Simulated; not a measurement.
# Pt2Hg2As2S6, PBEsol: a self-consistent calculation at fixed positions

Program: an electronic-structure code (development build), plane waves with its own PAW datasets. The cell is a known structure type with other elements put in, at an estimated volume, with no exact symmetry. It was generated, and needn't be a real material.

## Input

Lengths are in Å, energies in eV and positions fractional. Keys for the starting density, mixing and convergence are left out.

```yaml
crystal:
  lattice:
    - [-7.71453456, 0.0173448, 0.08005317]
    - [-1.4274092, -5.61670088, 2.8818101]
    - [-1.45272485, 5.67278895, 2.97518677]
  atoms:
    - { symbol: Pt, position: [0.756682, 0.995287, 0.041724] }
    - { symbol: Pt, position: [0.288649, 0.996104, 0.946591] }
    - { symbol: Hg, position: [0.198206, 0.682772, 0.331905] }
    - { symbol: Hg, position: [0.721391, 0.336937, 0.715479] }
    - { symbol: As, position: [0.690725, 0.696989, 0.372598] }
    - { symbol: As, position: [0.219172, 0.360725, 0.662211] }
    - { symbol: S, position: [0.568534, 0.451916, 0.457589] }
    - { symbol: S, position: [0.096562, 0.461014, 0.447119] }
    - { symbol: S, position: [0.024944, 0.178595, 0.741719] }
    - { symbol: S, position: [0.533011, 0.734448, 0.189199] }
    - { symbol: S, position: [0.573276, 0.029768, 0.766689] }
    - { symbol: S, position: [0.06829, 0.758418, 0.031239] }
kpoints:
  mp_grid: { grid: [3, 4, 4], shift: [0.0, 0.5, 0.5] }
magnetization:
  spin_polarized: false
scf:
  occupations: { method: fermi_dirac }
  lower_state_search: "off"
hamiltonian:
  pseudopotentials: { kind: paw }
  xc: pbesol
basis:
  ecutwfc: 420
```

## Result

- Free energy: -67035.6605 eV per cell, -5586.3050 eV per atom (its zero depends on the PAW datasets)
- Energy extrapolated to zero smearing: -67035.5724 eV per cell
- Valence electrons: 142
- k-points at the start of the run: 24
- Spin: not polarised

Electrons near each atom are the smooth valence density's integral over a sphere (radii in Å: Pt 1.40, Hg 1.40, As 1.40, S 1.32). The spheres may overlap, only waves up to 11 Å⁻¹ are summed, and the values aren't ionic charges.

| Atom | Electrons |
|---|---|
| Pt 1 | 16.73 |
| Pt 2 | 16.73 |
| Hg 3 | 18.80 |
| Hg 4 | 18.64 |
| As 5 | 14.73 |
| As 6 | 14.36 |
| S 7 | 5.29 |
| S 8 | 5.65 |
| S 9 | 5.36 |
| S 10 | 5.63 |
| S 11 | 5.50 |
| S 12 | 5.34 |

Long-wave Fourier components of the smooth valence density, as its integral over the cell times exp(-iG·r), in electrons:

| h k l | d, Å | Re | Im |
|---|---|---|---|
| 1 0 0 | 6.887 | -3.32 | 0.09 |
| 0 1 -1 | 5.644 | -3.63 | -2.33 |
| 1 0 1 | 5.307 | -3.87 | 2.80 |
| 1 1 0 | 5.245 | 3.51 | 2.45 |
| 0 0 1 | 5.213 | -0.97 | 5.76 |
| 0 1 0 | 5.142 | -0.38 | 5.64 |
| 1 1 -1 | 4.373 | -9.78 | 1.40 |
| 1 -1 1 | 4.358 | 4.16 | -9.26 |
| 2 0 1 | 3.618 | -8.85 | 16.0 |
| 2 1 0 | 3.603 | 5.38 | 22.1 |
| 1 0 -1 | 3.530 | 1.39 | 2.51 |
| 1 -1 0 | 3.504 | -10.1 | 5.20 |
| 2 0 0 | 3.444 | -51.7 | -30.2 |
| 1 1 1 | 3.261 | 10.5 | -0.23 |

This state isn't known to be the ground state.
